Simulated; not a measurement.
# CrI2, a composed functional: a self-consistent calculation at fixed positions

Program: an electronic-structure code (development build), plane waves with its own PAW datasets. The system is an isolated atom, molecule or cluster in a periodic box.

## Input

Lengths are in Å, energies in eV and positions fractional. Keys for the starting density, mixing and convergence are left out.

```yaml
crystal:
  lattice:
    - [12.479204, 0.0, 0.0]
    - [0.0, 15.315153, 0.0]
    - [0.0, 0.0, 12.822429]
  atoms:
    - { symbol: Cr, position: [0.554409904, 0.464943871, 0.433662747] }
    - { symbol: I, position: [0.492429479, 0.636921067, 0.455266442] }
    - { symbol: I, position: [0.445590096, 0.363078933, 0.566337253] }
kpoints:
  mp_grid: { grid: [1, 1, 1], shift: [0.0, 0.0, 0.0] }
magnetization:
  spin_polarized: false
scf:
  occupations: { method: fermi_dirac, width: 0.0262 }
  lower_state_search: "off"
hamiltonian:
  pseudopotentials: { kind: paw }
  xc: { exchange: r2scan, correlation: pbesol }
basis:
  ecutwfc: 500
```

## Result

- Free energy: -18457.8475 eV per cell, -6152.6158 eV per atom (its zero depends on the PAW datasets)
- Energy extrapolated to zero smearing: -18457.8475 eV per cell
- Valence electrons: 48
- k-points at the start of the run: 1
- Spin: not polarised

Electrons near each atom are the smooth valence density's integral over a sphere (radii in Å: Cr 1.40, I 1.40). The spheres may overlap, only waves up to 11 Å⁻¹ are summed, and the values aren't ionic charges.

| Atom | Electrons |
|---|---|
| Cr 1 | 12.64 |
| I 2 | 15.05 |
| I 3 | 15.06 |

Long-wave Fourier components of the smooth valence density, as its integral over the cell times exp(-iG·r), in electrons:

| h k l | d, Å | Re | Im |
|---|---|---|---|
| 0 1 0 | 15.315 | -34.9 | -2.86 |
| 0 0 1 | 12.822 | -43.3 | -3.21 |
| 1 0 0 | 12.479 | -44.7 | -1.95 |
| 0 1 1 | 9.832 | 38.7 | 5.76 |
| 0 1 -1 | 9.832 | 24.2 | -1.71 |
| 1 1 0 | 9.674 | 29.9 | 1.83 |
| 1 -1 0 | 9.674 | 35.1 | -2.09 |
| 1 0 1 | 8.943 | 44.0 | 4.94 |
| 1 0 -1 | 8.943 | 36.7 | -1.50 |
| 1 1 1 | 7.723 | -36.7 | -6.80 |
| 1 1 -1 | 7.723 | -17.4 | 4.58 |
| 1 -1 1 | 7.723 | -27.7 | -0.15 |
| 1 -1 -1 | 7.723 | -35.5 | 2.91 |
| 0 2 0 | 7.658 | 6.85 | 5.26 |

This state isn't known to be the ground state.
